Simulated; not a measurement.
# Cs2Sb2O4, PBE: a self-consistent calculation at fixed positions

Program: an electronic-structure code (development build), plane waves with its own PAW datasets. The cell is strained, with displaced atoms. It was generated, and needn't be a real material. It carries a charge of +1 e.

## Input

Lengths are in Å, energies in eV and positions fractional. Keys for the starting density, mixing and convergence are left out.

```yaml
crystal:
  lattice:
    - [4.088395, 5.055281, 0.07605]
    - [3.909666, -4.907097, -0.072005]
    - [2.906456, -0.01783, -4.781985]
  atoms:
    - { symbol: Cs, position: [0.650073, 0.354372, 0.767301] }
    - { symbol: Cs, position: [0.336345, 0.620951, 0.212345] }
    - { symbol: Sb, position: [0.100382, 0.900193, 0.731545] }
    - { symbol: Sb, position: [0.97918, 0.106005, 0.264713] }
    - { symbol: O, position: [0.787326, 0.88569, 0.700113] }
    - { symbol: O, position: [0.13542, 0.26225, 0.806451] }
    - { symbol: O, position: [0.206022, 0.124947, 0.323442] }
    - { symbol: O, position: [0.899021, 0.784886, 0.174155] }
kpoints:
  mp_grid: { grid: [3, 3, 4], shift: [0.0, 0.0, 0.5] }
magnetization:
  spin_polarized: false
scf:
  occupations: { method: methfessel_paxton, width: 0.0638 }
  lower_state_search: "off"
hamiltonian:
  pseudopotentials: { kind: paw }
  xc: pbe
total_charge: 1
basis:
  ecutwfc: 420
```

## Result

- Free energy: -26583.7218 eV per cell, -3322.9652 eV per atom (its zero depends on the PAW datasets)
- Energy extrapolated to zero smearing: -26583.7229 eV per cell
- Valence electrons: 71
- k-points at the start of the run: 18
- Spin: not polarised

Electrons near each atom are the smooth valence density's integral over a sphere (radii in Å: Cs 1.40, Sb 1.40, O 0.95). The spheres may overlap, only waves up to 11 Å⁻¹ are summed, and the values aren't ionic charges.

| Atom | Electrons |
|---|---|
| Cs 1 | 6.67 |
| Cs 2 | 6.69 |
| Sb 3 | 13.08 |
| Sb 4 | 14.22 |
| O 5 | 5.59 |
| O 6 | 5.47 |
| O 7 | 6.08 |
| O 8 | 5.53 |

Long-wave Fourier components of the smooth valence density, as the integral over the cell of the density times exp(-iG·r), in electrons:

| h k l | d, Å | Re | Im |
|---|---|---|---|
| 1 0 0 | 5.759 | 26.4 | -6.77 |
| 0 1 0 | 5.514 | 20.1 | -1.38 |
| 1 -1 0 | 4.977 | 26.2 | -1.75 |
| 1 0 1 | 4.804 | -4.78 | -2.53 |
| 0 1 1 | 4.791 | -8.41 | 1.25 |
| 0 0 1 | 4.782 | -0.12 | 0.74 |
| 1 1 1 | 3.897 | -6.25 | 2.15 |
| 1 -1 -1 | 3.501 | -14.2 | 5.10 |
| 1 1 0 | 3.416 | 14.9 | -2.46 |
| 1 -1 1 | 3.398 | 10.6 | -3.32 |
| 2 0 1 | 3.112 | 22.7 | -5.70 |
| 1 0 -1 | 3.095 | 0.80 | 3.34 |
| 2 -1 0 | 3.041 | 14.3 | -2.01 |
| 0 2 1 | 3.026 | -34.4 | 0.96 |

This state isn't known to be the ground state.
